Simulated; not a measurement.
# As2Zr2Be2, a composed functional: a self-consistent calculation at fixed positions

Program: an electronic-structure code (development build), plane waves with its own PAW datasets. The cell is a known structure type with other elements put in, at an estimated volume, with no exact symmetry. It was generated, and needn't be a real material.

## Input

Lengths are in Å, energies in eV and positions fractional. Keys for the starting density, mixing and convergence are left out.

```yaml
crystal:
  lattice:
    - [3.87358858, -0.01165764, -0.01678624]
    - [-0.01165764, 3.88623008, -0.0246423]
    - [-0.02784582, -0.04087711, 6.46290208]
  atoms:
    - { symbol: As, position: [0.995453, 0.499056, 0.775372] }
    - { symbol: As, position: [0.480981, 0.002754, 0.213106] }
    - { symbol: Zr, position: [0.978506, 0.506581, 0.358102] }
    - { symbol: Zr, position: [0.50024, 0.002872, 0.64061] }
    - { symbol: Be, position: [0.996956, 0.994474, 0.008525] }
    - { symbol: Be, position: [0.491262, 0.495433, 0.00281] }
kpoints:
  mp_grid: { grid: [5, 5, 3], shift: [0.5, 0.5, 0.5] }
magnetization:
  spin_polarized: false
scf:
  occupations: { method: gaussian, width: 0.1192 }
  lower_state_search: "off"
hamiltonian:
  pseudopotentials: { kind: paw }
  xc: { exchange: { slater: 0.77, rpw86: 0.23 }, correlation: pbe }
basis:
  ecutwfc: 420
```

## Result

- Free energy: -17874.1364 eV per cell, -2979.0227 eV per atom (its zero depends on the PAW datasets)
- Energy extrapolated to zero smearing: -17874.1209 eV per cell
- Valence electrons: 58
- k-points at the start of the run: 38
- Spin: not polarised

Electrons near each atom are the smooth valence density's integral over a sphere (radii in Å: As 1.40, Zr 1.40, Be 1.31). The spheres may overlap, only waves up to 11 Å⁻¹ are summed, and the values aren't ionic charges.

| Atom | Electrons |
|---|---|
| As 1 | 14.32 |
| As 2 | 14.36 |
| Zr 3 | 10.07 |
| Zr 4 | 10.04 |
| Be 5 | 1.93 |
| Be 6 | 1.92 |

Long-wave Fourier components of the smooth valence density, as its integral over the cell times exp(-iG·r), in electrons:

| h k l | d, Å | Re | Im |
|---|---|---|---|
| 0 0 1 | 6.462 | -4.46 | 0.02 |
| 0 1 0 | 3.886 | -0.02 | -0.09 |
| 1 0 0 | 3.873 | 0.04 | -0.03 |
| 0 1 -1 | 3.349 | 0.52 | 10.6 |
| 1 0 -1 | 3.335 | 0.20 | -11.5 |
| 0 1 1 | 3.312 | 0.91 | -10.9 |
| 1 0 1 | 3.310 | -1.52 | 9.82 |
| 0 0 2 | 3.231 | -20.6 | -1.55 |
| 1 -1 0 | 2.752 | -28.5 | -2.54 |
| 1 1 0 | 2.735 | -28.4 | -1.62 |
| 1 -1 1 | 2.534 | 1.42 | -0.01 |
| 1 1 -1 | 2.533 | 4.02 | 0.17 |
| 1 -1 -1 | 2.529 | 4.54 | 0.50 |
| 1 1 1 | 2.505 | 1.91 | -0.18 |

This state isn't known to be the ground state.
